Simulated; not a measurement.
# Ba6P8, a composed functional: a self-consistent calculation at fixed positions

Program: an electronic-structure code (development build), plane waves with its own PAW datasets. The cell is a known structure type with other elements put in, at an estimated volume. It was generated, and needn't be a real material.

## Input

Lengths are in Å, energies in eV and positions fractional. Keys for the starting density, mixing and convergence are left out.

```yaml
crystal:
  lattice:
    - [-7.109536, 0.0, 2.903524]
    - [0.0, 0.0, 5.807049]
    - [0.0, 8.645297, 2.903524]
  atoms:
    - { symbol: Ba, position: [0.50376, 0.15907, 0.16458] }
    - { symbol: Ba, position: [0.49624, 0.82741, 0.83542] }
    - { symbol: Ba, position: [0.99624, 0.91283, 0.66458] }
    - { symbol: Ba, position: [0.00376, 0.57365, 0.33542] }
    - { symbol: P, position: [0.8348, 0.8393, 0.9998] }
    - { symbol: P, position: [0.1652, 0.6739, 0.0002] }
    - { symbol: P, position: [0.6652, 0.9241, 0.4998] }
    - { symbol: P, position: [0.3348, 0.0891, 0.5002] }
    - { symbol: P, position: [0.3202, 0.425, 0.8456] }
    - { symbol: P, position: [0.6798, 0.5908, 0.1544] }
    - { symbol: P, position: [0.1798, 0.9952, 0.3456] }
    - { symbol: P, position: [0.8202, 0.5206, 0.6544] }
    - { symbol: Ba, position: [0.0, 0.25, 0.0] }
    - { symbol: Ba, position: [0.5, 0.5, 0.5] }
kpoints:
  mp_grid: { grid: [3, 4, 2], shift: [0.5, 0.5, 0.5] }
magnetization:
  spin_polarized: false
scf:
  occupations: { method: fermi_dirac }
  lower_state_search: "off"
hamiltonian:
  pseudopotentials: { kind: paw }
  xc: { exchange: rpw86, correlation: pbe }
basis:
  ecutwfc: 420
```

## Result

- Free energy: -42193.5094 eV per cell, -3013.8221 eV per atom (its zero depends on the PAW datasets)
- Energy extrapolated to zero smearing: -42193.4982 eV per cell
- Valence electrons: 100
- k-points at the start of the run: 12
- Spin: not polarised

Electrons near each atom are the smooth valence density's integral over a sphere (radii in Å: Ba 1.40, P 1.39). The spheres may overlap, only waves up to 11 Å⁻¹ are summed, and the values aren't ionic charges.

| Atom | Electrons |
|---|---|
| Ba 1 | 7.48 |
| Ba 2 | 7.48 |
| Ba 3 | 7.48 |
| Ba 4 | 7.48 |
| P 5 | 4.73 |
| P 6 | 4.73 |
| P 7 | 4.73 |
| P 8 | 4.73 |
| P 9 | 4.66 |
| P 10 | 4.66 |
| P 11 | 4.66 |
| P 12 | 4.66 |
| Ba 13 | 7.48 |
| Ba 14 | 7.48 |

Long-wave Fourier components of the smooth valence density, as its integral over the cell times exp(-iG·r), in electrons:

| h k l | d, Å | Re | Im |
|---|---|---|---|
| 1 0 1 | 5.491 | 3.55 | 0.00 |
| 1 0 -1 | 5.491 | 3.55 | 0.00 |
| 0 1 0 | 5.134 | -0.10 | 7.00 |
| 0 1 1 | 5.134 | -7.00 | -0.10 |
| 1 1 0 | 5.134 | -7.00 | -0.10 |
| 1 1 1 | 5.134 | -0.10 | 7.00 |
| 0 0 2 | 4.323 | 8.35 | 0.00 |
| 0 1 -1 | 3.931 | 6.24 | -5.07 |
| 1 1 -1 | 3.931 | -5.07 | -6.24 |
| 0 1 2 | 3.931 | -5.07 | -6.24 |
| 1 1 2 | 3.931 | 6.24 | -5.07 |
| 1 0 2 | 3.693 | 9.33 | 0.00 |
| 1 0 -2 | 3.693 | -9.33 | 0.00 |
| 2 1 0 | 3.592 | 4.05 | -3.88 |

This state isn't known to be the ground state.
